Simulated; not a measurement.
# Gd4In2Ge4, PBE: a self-consistent calculation at fixed positions

Program: an electronic-structure code (development build), plane waves with its own PAW datasets. The cell is strained, with displaced atoms. It was generated, and needn't be a real material.

## Input

Lengths are in Å, energies in eV and positions fractional. Keys for the starting density, mixing and convergence are left out.

```yaml
crystal:
  lattice:
    - [7.356147, -0.008634, 0.003647]
    - [-0.008634, 7.360316, 0.006684]
    - [0.002102, 0.003852, 4.24076]
  atoms:
    - { symbol: Gd, position: [0.168874, 0.671, 0.491452] }
    - { symbol: Gd, position: [0.343683, 0.181292, 0.499534] }
    - { symbol: Gd, position: [0.80846, 0.322144, 0.500158] }
    - { symbol: Gd, position: [0.676745, 0.824631, 0.519622] }
    - { symbol: In, position: [0.993071, 0.002352, 0.992939] }
    - { symbol: In, position: [0.500292, 0.511097, 0.028708] }
    - { symbol: Ge, position: [0.372534, 0.881864, 0.984575] }
    - { symbol: Ge, position: [0.111246, 0.388869, 0.007428] }
    - { symbol: Ge, position: [0.61792, 0.107483, 0.996087] }
    - { symbol: Ge, position: [0.880143, 0.624122, 0.019272] }
kpoints:
  mp_grid: { grid: [3, 3, 4], shift: [0.5, 0.0, 0.5] }
magnetization:
  spin_polarized: false
scf:
  occupations: { method: fermi_dirac }
  lower_state_search: "off"
hamiltonian:
  pseudopotentials: { kind: paw }
  xc: pbe
basis:
  ecutwfc: 420
```

## Result

- Free energy: -65683.4756 eV per cell, -6568.3476 eV per atom (its zero depends on the PAW datasets)
- Energy extrapolated to zero smearing: -65681.7924 eV per cell
- Valence electrons: 154
- k-points at the start of the run: 18
- Spin: not polarised

Electrons near each atom are the smooth valence density's integral over a sphere (radii in Å: Gd 1.40, In 1.40, Ge 1.40). The spheres may overlap, only waves up to 11 Å⁻¹ are summed, and the values aren't ionic charges.

| Atom | Electrons |
|---|---|
| Gd 1 | 15.88 |
| Gd 2 | 15.88 |
| Gd 3 | 15.88 |
| Gd 4 | 15.89 |
| In 5 | 11.41 |
| In 6 | 11.46 |
| Ge 7 | 13.11 |
| Ge 8 | 13.10 |
| Ge 9 | 13.19 |
| Ge 10 | 13.14 |

Long-wave Fourier components of the smooth valence density, as its integral over the cell times exp(-iG·r), in electrons:

| h k l | d, Å | Re | Im |
|---|---|---|---|
| 0 1 0 | 7.360 | -0.15 | 1.52 |
| 1 0 0 | 7.356 | -1.68 | 2.52 |
| 1 -1 0 | 5.209 | -18.6 | -0.94 |
| 1 1 0 | 5.197 | -16.7 | 3.83 |
| 0 0 1 | 4.241 | 11.3 | -0.93 |
| 0 2 0 | 3.680 | -6.53 | -1.51 |
| 2 0 0 | 3.678 | -6.74 | 0.23 |
| 0 1 1 | 3.677 | 0.55 | 7.39 |
| 1 0 1 | 3.675 | 1.72 | -2.36 |
| 1 0 -1 | 3.672 | 3.45 | 0.14 |
| 0 1 -1 | 3.672 | 1.81 | -3.14 |
| 1 -2 0 | 3.294 | 5.10 | -1.54 |
| 2 -1 0 | 3.293 | -5.61 | 3.23 |
| 1 -1 -1 | 3.290 | 5.47 | 3.57 |

This state isn't known to be the ground state.
